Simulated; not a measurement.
# Ga2SiFe3Ho3, PBE: a self-consistent calculation at fixed positions

Program: an electronic-structure code (development build), plane waves with its own PAW datasets. The cell is a known structure type with other elements put in, at an estimated volume. It was generated, and needn't be a real material.

## Input

Lengths are in Å, energies in eV and positions fractional. Keys for the starting density, mixing and convergence are left out.

```yaml
crystal:
  lattice:
    - [3.48016111, 6.02781619, 0.0]
    - [-3.48016111, 6.02781619, 0.0]
    - [0.0, 0.0, 4.24896414]
  atoms:
    - { symbol: Ga, position: [0.3333, 0.3334, 0.0] }
    - { symbol: Ga, position: [0.6667, 0.6666, 0.0] }
    - { symbol: Si, position: [0.0, 0.0, 0.5] }
    - { symbol: Fe, position: [0.237, 0.763, 0.0] }
    - { symbol: Fe, position: [0.763, 0.0, 0.0] }
    - { symbol: Fe, position: [0.0, 0.237, 0.0] }
    - { symbol: Ho, position: [0.567, 0.433, 0.5] }
    - { symbol: Ho, position: [0.433, 0.0, 0.5] }
    - { symbol: Ho, position: [0.0, 0.567, 0.5] }
kpoints:
  mp_grid: { grid: [3, 3, 4], shift: [0.0, 0.0, 0.0] }
magnetization:
  spin_polarized: true
scf:
  occupations: { method: fermi_dirac }
hamiltonian:
  pseudopotentials: { kind: paw }
  xc: pbe
basis:
  ecutwfc: 420
```

## Result

- Free energy: -55603.0276 eV per cell, -6178.1142 eV per atom (its zero depends on the PAW datasets)
- Energy extrapolated to zero smearing: -55602.7636 eV per cell
- Valence electrons: 141
- k-points at the start of the run: 19 (the crystal's symmetry wasn't imposed)
- Spin: collinear
- Total spin moment of the cell: about 18.2 μB

Electrons near each atom are the smooth valence density's integral over a sphere (radii in Å: Ga 1.40, Si 1.40, Fe 1.40, Ho 1.40). The spheres may overlap, only waves up to 11 Å⁻¹ are summed, and the values aren't ionic charges. The spin moments are the program's own, from other spheres that don't overlap.

| Atom | Electrons | Spin moment, μB |
|---|---|---|
| Ga 1 | 12.22 | -0.06 |
| Ga 2 | 12.22 | -0.06 |
| Si 3 | 3.20 | -0.06 |
| Fe 4 | 15.30 | 2.58 |
| Fe 5 | 15.30 | 2.58 |
| Fe 6 | 15.30 | 2.58 |
| Ho 7 | 18.85 | 3.63 |
| Ho 8 | 18.85 | 3.63 |
| Ho 9 | 18.85 | 3.63 |

Long-wave Fourier components of the smooth valence density, as its integral over the cell times exp(-iG·r), in electrons:

| h k l | d, Å | Re | Im |
|---|---|---|---|
| 1 1 0 | 6.028 | -6.99 | 0.00 |
| 0 1 0 | 6.028 | -7.00 | 0.00 |
| 1 0 0 | 6.028 | -6.99 | 0.00 |
| 0 0 1 | 4.249 | 10.2 | 0.00 |
| 1 2 0 | 3.480 | -6.05 | -0.59 |
| 2 1 0 | 3.480 | -6.05 | 0.59 |
| 1 -1 0 | 3.480 | -6.05 | -0.59 |
| 1 1 1 | 3.473 | 15.1 | 0.00 |
| 1 1 -1 | 3.473 | 15.1 | 0.00 |
| 0 1 1 | 3.473 | 15.1 | 0.00 |
| 0 1 -1 | 3.473 | 15.1 | 0.00 |
| 1 0 1 | 3.473 | 15.1 | 0.00 |
| 1 0 -1 | 3.473 | 15.1 | 0.00 |
| 2 2 0 | 3.014 | 12.3 | 0.00 |

A later search on this cell and these settings reached a state 3.9 meV per atom lower, so the state above isn't the ground state. An open f shell has many self-consistent states, and a run often ends in a higher one.
